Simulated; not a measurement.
# Ir4Gd4S4, r2SCAN: a self-consistent calculation at fixed positions

Program: an electronic-structure code (development build), plane waves with its own PAW datasets. The cell is a known structure type with other elements put in, at an estimated volume. It was generated, and needn't be a real material.

## Input

Lengths are in Å, energies in eV and positions fractional. Keys for the starting density, mixing and convergence are left out.

```yaml
crystal:
  lattice:
    - [7.052903, 0.0, 0.0]
    - [0.0, 4.338187, 0.0]
    - [0.0, 0.0, 7.696146]
  atoms:
    - { symbol: Ir, position: [0.1599, 0.25, 0.0624] }
    - { symbol: Ir, position: [0.3401, 0.75, 0.5624] }
    - { symbol: Ir, position: [0.6599, 0.25, 0.4376] }
    - { symbol: Ir, position: [0.8401, 0.75, 0.9376] }
    - { symbol: Gd, position: [0.0044, 0.25, 0.685] }
    - { symbol: Gd, position: [0.4956, 0.75, 0.185] }
    - { symbol: Gd, position: [0.5044, 0.25, 0.815] }
    - { symbol: Gd, position: [0.9956, 0.75, 0.315] }
    - { symbol: S, position: [0.2627, 0.25, 0.3656] }
    - { symbol: S, position: [0.2373, 0.75, 0.8656] }
    - { symbol: S, position: [0.7627, 0.25, 0.1344] }
    - { symbol: S, position: [0.7373, 0.75, 0.6344] }
kpoints:
  mp_grid: { grid: [3, 4, 3], shift: [0.0, 0.5, 0.5] }
magnetization:
  spin_polarized: false
scf:
  occupations: { method: gaussian, width: 0.0211 }
  lower_state_search: standard
hamiltonian:
  pseudopotentials: { kind: paw }
  xc: r2scan
basis:
  ecutwfc: 500
```

## Result

- Free energy: -88781.1151 eV per cell, -7398.4263 eV per atom (its zero depends on the PAW datasets)
- Energy extrapolated to zero smearing: -88781.1141 eV per cell
- Valence electrons: 164
- k-points at the start of the run: 18 (the crystal's symmetry wasn't imposed)
- Spin: not polarised

Electrons near each atom are the smooth valence density's integral over a sphere (radii in Å: Ir 1.40, Gd 1.40, S 1.32). The spheres may overlap, only waves up to 11 Å⁻¹ are summed, and the values aren't ionic charges.

| Atom | Electrons |
|---|---|
| Ir 1 | 15.89 |
| Ir 2 | 15.89 |
| Ir 3 | 15.89 |
| Ir 4 | 15.89 |
| Gd 5 | 15.87 |
| Gd 6 | 15.87 |
| Gd 7 | 15.87 |
| Gd 8 | 15.87 |
| S 9 | 5.39 |
| S 10 | 5.39 |
| S 11 | 5.39 |
| S 12 | 5.39 |

Long-wave Fourier components of the smooth valence density, as its integral over the cell times exp(-iG·r), in electrons:

| h k l | d, Å | Re | Im |
|---|---|---|---|
| 1 0 1 | 5.200 | 5.77 | 0.00 |
| 1 0 -1 | 5.200 | 5.77 | 0.00 |
| 0 0 2 | 3.848 | -1.56 | 0.00 |
| 0 1 1 | 3.779 | 16.7 | 0.00 |
| 0 1 -1 | 3.779 | -16.6 | 0.00 |
| 2 0 0 | 3.526 | 15.1 | 0.00 |
| 1 0 2 | 3.378 | -15.4 | 0.00 |
| 1 0 -2 | 3.378 | 15.4 | 0.00 |
| 1 1 1 | 3.331 | -25.9 | 0.00 |
| 1 1 -1 | 3.331 | -25.9 | 0.00 |
| 1 -1 1 | 3.331 | 25.9 | 0.00 |
| 1 -1 -1 | 3.331 | 25.9 | 0.00 |
| 2 0 1 | 3.206 | -11.2 | 0.00 |
| 2 0 -1 | 3.206 | 11.2 | 0.00 |

This state isn't known to be the ground state.
